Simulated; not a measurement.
# CdW3, r2SCAN with spin-orbit coupling: a self-consistent calculation at fixed positions

Program: an electronic-structure code (development build), plane waves with its own PAW datasets. The cell is a known structure type with other elements put in, at an estimated volume. It was generated, and needn't be a real material.

## Input

Lengths are in Å, energies in eV and positions fractional. Keys for the starting density, mixing and convergence are left out.

```yaml
crystal:
  lattice:
    - [5.121364, 0.0, 0.0]
    - [0.0, 5.121364, 0.0]
    - [0.0, 0.0, 5.121364]
  atoms:
    - { symbol: Cd, position: [0.0, 0.0, 0.0] }
    - { symbol: W, position: [0.5, 0.0, 0.5] }
    - { symbol: W, position: [0.0, 0.5, 0.5] }
    - { symbol: W, position: [0.5, 0.5, 0.0] }
kpoints:
  mp_grid: { grid: [4, 4, 4], shift: [0.0, 0.0, 0.0] }
magnetization:
  noncollinear: true
  spin_orbit: true
scf:
  occupations: { method: gaussian, width: 0.1416 }
hamiltonian:
  pseudopotentials: { kind: paw_fr }
  xc: r2scan
basis:
  ecutwfc: 500
```

## Result

- Free energy: -39362.9280 eV per cell, -9840.7320 eV per atom (its zero depends on the PAW datasets)
- Energy extrapolated to zero smearing: -39362.9129 eV per cell
- Valence electrons: 62
- k-points at the start of the run: 10
- Spin: spinor wavefunctions, with every site's spin moment under 0.01 μB

Electrons near each atom are the smooth valence density's integral over a sphere (radii in Å: Cd 1.40, W 1.40). The spheres may overlap, only waves up to 11 Å⁻¹ are summed, and the values aren't ionic charges.

| Atom | Electrons |
|---|---|
| Cd 1 | 18.45 |
| W 2 | 11.60 |
| W 3 | 11.60 |
| W 4 | 11.60 |

Long-wave Fourier components of the smooth valence density, as its integral over the cell times exp(-iG·r), in electrons:

| h k l | d, Å | Re | Im |
|---|---|---|---|
| 0 0 1 | 5.121 | 6.25 | 0.00 |
| 0 1 0 | 5.121 | 6.25 | 0.00 |
| 1 0 0 | 5.121 | 6.25 | 0.00 |
| 0 1 1 | 3.621 | 6.38 | 0.00 |
| 0 1 -1 | 3.621 | 6.38 | 0.00 |
| 1 0 1 | 3.621 | 6.38 | 0.00 |
| 1 0 -1 | 3.621 | 6.38 | 0.00 |
| 1 1 0 | 3.621 | 6.38 | 0.00 |
| 1 -1 0 | 3.621 | 6.38 | 0.00 |
| 1 1 1 | 2.957 | 34.3 | 0.00 |
| 1 1 -1 | 2.957 | 34.3 | 0.00 |
| 1 -1 1 | 2.957 | 34.3 | 0.00 |
| 1 -1 -1 | 2.957 | 34.3 | 0.00 |
| 0 0 2 | 2.561 | 29.5 | 0.00 |

A later search on this cell and these settings reached a lower state, so the state above isn't the ground state.
